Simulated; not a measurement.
# Sr4Sn2S8, PBE: a self-consistent calculation at fixed positions

Program: an electronic-structure code (development build), plane waves with its own PAW datasets. The cell is disordered. It was generated, and needn't be a real material.

## Input

Lengths are in Å, energies in eV and positions fractional. Keys for the starting density, mixing and convergence are left out.

```yaml
crystal:
  lattice:
    - [9.659913, 0.213847, 0.482383]
    - [0.481709, 6.277389, 1.810389]
    - [0.665077, 0.136208, 6.979976]
  atoms:
    - { symbol: Sr, position: [0.70239, 0.430374, 0.085359] }
    - { symbol: Sr, position: [0.358248, 0.485768, 0.532421] }
    - { symbol: Sr, position: [0.649243, 0.836376, 0.539362] }
    - { symbol: Sr, position: [0.340461, 0.738466, 0.965421] }
    - { symbol: Sn, position: [0.959343, 0.731616, 0.746466] }
    - { symbol: Sn, position: [0.184914, 0.047975, 0.545801] }
    - { symbol: S, position: [0.739746, 0.006624, 0.921876] }
    - { symbol: S, position: [0.741451, 0.290778, 0.56242] }
    - { symbol: S, position: [0.930693, 0.085893, 0.333354] }
    - { symbol: S, position: [0.018516, 0.507531, 0.142867] }
    - { symbol: S, position: [0.021801, 0.950926, 0.01571] }
    - { symbol: S, position: [0.191899, 0.176535, 0.116377] }
    - { symbol: S, position: [0.429735, 0.153114, 0.262031] }
    - { symbol: S, position: [0.995204, 0.417564, 0.534959] }
kpoints:
  mp_grid: { grid: [2, 3, 3], shift: [0.5, 0.5, 0.0] }
magnetization:
  spin_polarized: false
scf:
  occupations: { method: fermi_dirac }
  lower_state_search: "off"
hamiltonian:
  pseudopotentials: { kind: paw }
  xc: pbe
basis:
  ecutwfc: 420
```

## Result

- Free energy: -33443.8463 eV per cell, -2388.8462 eV per atom (its zero depends on the PAW datasets)
- Energy extrapolated to zero smearing: -33443.6517 eV per cell
- Valence electrons: 116
- k-points at the start of the run: 9
- Spin: not polarised

Electrons near each atom are the smooth valence density's integral over a sphere (radii in Å: Sr 1.40, Sn 1.40, S 1.32). The spheres may overlap, only waves up to 11 Å⁻¹ are summed, and the values aren't ionic charges.

| Atom | Electrons |
|---|---|
| Sr 1 | 7.95 |
| Sr 2 | 7.95 |
| Sr 3 | 7.96 |
| Sr 4 | 7.96 |
| Sn 5 | 12.10 |
| Sn 6 | 12.08 |
| S 7 | 5.05 |
| S 8 | 5.06 |
| S 9 | 5.08 |
| S 10 | 5.05 |
| S 11 | 5.03 |
| S 12 | 5.06 |
| S 13 | 5.16 |
| S 14 | 5.07 |

Long-wave Fourier components of the smooth valence density, as its integral over the cell times exp(-iG·r), in electrons:

| h k l | d, Å | Re | Im |
|---|---|---|---|
| 1 0 0 | 9.550 | 17.4 | -2.66 |
| 0 0 1 | 6.641 | -9.00 | 4.99 |
| 0 1 0 | 6.233 | 7.29 | 1.91 |
| 1 0 1 | 5.783 | -2.24 | 11.5 |
| 1 1 0 | 5.392 | 3.03 | -2.73 |
| 0 1 1 | 5.391 | -24.3 | 9.21 |
| 1 0 -1 | 5.173 | 3.58 | -2.35 |
| 1 -1 0 | 5.063 | 6.75 | -8.43 |
| 1 1 1 | 5.042 | -1.98 | 3.70 |
| 2 0 0 | 4.775 | -3.55 | 0.59 |
| 1 -1 -1 | 4.410 | -12.1 | -5.18 |
| 2 0 1 | 4.114 | -0.72 | 3.40 |
| 0 1 -1 | 4.003 | 14.7 | 5.88 |
| 2 1 0 | 3.923 | -13.2 | -0.01 |

This state isn't known to be the ground state.
